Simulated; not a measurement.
# O6HfNa2H6, PBE: a self-consistent calculation at fixed positions

Program: an electronic-structure code (development build), plane waves with its own PAW datasets. The cell is strained, with displaced atoms. It was generated, and needn't be a real material.

## Input

Lengths are in Å, energies in eV and positions fractional. Keys for the starting density, mixing and convergence are left out.

```yaml
crystal:
  lattice:
    - [2.870206, 1.647909, 4.634449]
    - [-2.955995, 1.687239, 4.674422]
    - [-0.008833, -3.329649, 4.652424]
  atoms:
    - { symbol: O, position: [0.599866, 0.849278, 0.296846] }
    - { symbol: O, position: [0.279352, 0.590317, 0.877212] }
    - { symbol: O, position: [0.850128, 0.304376, 0.571131] }
    - { symbol: O, position: [0.411467, 0.093849, 0.72047] }
    - { symbol: O, position: [0.704134, 0.444265, 0.123849] }
    - { symbol: O, position: [0.109718, 0.726325, 0.411377] }
    - { symbol: Hf, position: [0.504413, 0.515658, 0.514677] }
    - { symbol: Na, position: [0.837983, 0.820384, 0.826182] }
    - { symbol: Na, position: [0.190081, 0.189678, 0.137298] }
    - { symbol: H, position: [0.63051, 0.925241, 0.379205] }
    - { symbol: H, position: [0.382774, 0.608446, 0.94359] }
    - { symbol: H, position: [0.959451, 0.35018, 0.622786] }
    - { symbol: H, position: [0.372576, 0.050169, 0.635471] }
    - { symbol: H, position: [0.636287, 0.354767, 0.039616] }
    - { symbol: H, position: [0.077705, 0.642435, 0.341536] }
kpoints:
  mp_grid: { grid: [4, 4, 4], shift: [0.5, 0.5, 0.0] }
magnetization:
  spin_polarized: false
scf:
  occupations: { method: fermi_dirac }
  lower_state_search: "off"
hamiltonian:
  pseudopotentials: { kind: paw }
  xc: pbe
basis:
  ecutwfc: 420
```

## Result

- Free energy: -22199.8115 eV per cell, -1479.9874 eV per atom (its zero depends on the PAW datasets)
- Energy extrapolated to zero smearing: -22199.8115 eV per cell
- Valence electrons: 86
- k-points at the start of the run: 32
- Spin: not polarised

Electrons near each atom are the smooth valence density's integral over a sphere (radii in Å: O 0.95, Hf 1.40, Na 1.40, H 0.66). The spheres may overlap, only waves up to 11 Å⁻¹ are summed, and the values aren't ionic charges.

| Atom | Electrons |
|---|---|
| O 1 | 6.05 |
| O 2 | 6.01 |
| O 3 | 6.00 |
| O 4 | 6.03 |
| O 5 | 5.75 |
| O 6 | 5.95 |
| Hf 7 | 24.96 |
| Na 8 | 8.54 |
| Na 9 | 8.47 |
| H 10 | 1.26 |
| H 11 | 1.23 |
| H 12 | 1.01 |
| H 13 | 1.66 |
| H 14 | 0.75 |
| H 15 | 1.32 |

Long-wave Fourier components of the smooth valence density, as its integral over the cell times exp(-iG·r), in electrons:

| h k l | d, Å | Re | Im |
|---|---|---|---|
| 0 1 0 | 4.778 | -20.3 | 4.69 |
| 0 0 1 | 4.704 | -17.6 | 2.58 |
| 1 0 0 | 4.693 | -19.3 | 0.99 |
| 1 1 1 | 4.653 | -33.1 | 4.64 |
| 0 1 1 | 4.089 | 14.2 | -3.03 |
| 1 0 1 | 4.075 | 15.8 | -5.02 |
| 1 1 0 | 4.064 | 12.6 | -3.03 |
| 1 -1 0 | 2.913 | 17.5 | -1.04 |
| 0 1 -1 | 2.909 | 15.7 | -3.22 |
| 1 2 1 | 2.890 | 11.7 | -6.42 |
| 1 0 -1 | 2.875 | 15.7 | -1.97 |
| 1 1 2 | 2.860 | 7.59 | -5.55 |
| 2 1 1 | 2.847 | 7.59 | -5.58 |
| 1 -1 1 | 2.485 | -1.96 | -1.20 |

This state isn't known to be the ground state.
